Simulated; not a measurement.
# La2As2, LDA with spin-orbit coupling: a self-consistent calculation at fixed positions

Program: an electronic-structure code (development build), plane waves with its own PAW datasets. The cell is strained, with displaced atoms. It was generated, and needn't be a real material.

## Input

Lengths are in Å, energies in eV and positions fractional. Keys for the starting density, mixing and convergence are left out.

```yaml
crystal:
  lattice:
    - [-3.174083, 6.289702, 3.092379]
    - [3.117884, -0.019559, 3.075298]
    - [3.12535, 3.133997, -0.027025]
  atoms:
    - { symbol: La, position: [0.041665, 0.937044, 0.059088] }
    - { symbol: La, position: [0.513369, 0.606038, 0.961591] }
    - { symbol: As, position: [0.201714, 0.730841, 0.54076] }
    - { symbol: As, position: [0.738333, 0.302906, 0.535086] }
kpoints:
  mp_grid: { grid: [3, 5, 5], shift: [0.0, 0.5, 0.5] }
magnetization:
  noncollinear: true
  spin_orbit: true
scf:
  occupations: { method: fermi_dirac }
hamiltonian:
  pseudopotentials: { kind: paw_fr }
  xc: lda
basis:
  ecutwfc: 420
```

## Result

- Free energy: -21714.8179 eV per cell, -5428.7045 eV per atom (its zero depends on the PAW datasets)
- Energy extrapolated to zero smearing: -21714.8169 eV per cell
- Valence electrons: 52
- k-points at the start of the run: 38
- Spin: spinor wavefunctions, with every site's spin moment under 0.01 μB

Electrons near each atom are the smooth valence density's integral over a sphere (radii in Å: La 1.40, As 1.40). The spheres may overlap, only waves up to 11 Å⁻¹ are summed, and the values aren't ionic charges.

| Atom | Electrons |
|---|---|
| La 1 | 8.32 |
| La 2 | 8.15 |
| As 3 | 14.32 |
| As 4 | 14.13 |

Long-wave Fourier components of the smooth valence density, as its integral over the cell times exp(-iG·r), in electrons:

| h k l | d, Å | Re | Im |
|---|---|---|---|
| 1 0 0 | 7.244 | 2.92 | -0.94 |
| 1 0 1 | 3.789 | -3.27 | -4.08 |
| 0 1 1 | 3.757 | 5.06 | 0.76 |
| 0 1 0 | 3.737 | -4.35 | 6.09 |
| 2 0 0 | 3.622 | -10.8 | -11.7 |
| 0 0 1 | 3.620 | -12.0 | 4.70 |
| 1 -1 0 | 3.608 | -13.0 | -6.91 |
| 1 1 1 | 3.579 | -11.6 | -0.45 |
| 2 0 1 | 3.144 | 27.2 | -0.14 |
| 1 -1 -1 | 3.135 | 26.1 | 10.8 |
| 1 1 0 | 3.093 | 26.7 | -0.60 |
| 2 -1 0 | 2.885 | -1.05 | -4.84 |
| 1 0 -1 | 2.874 | -2.16 | 0.59 |
| 2 1 1 | 2.846 | -8.06 | 0.05 |

This state isn't known to be the ground state.
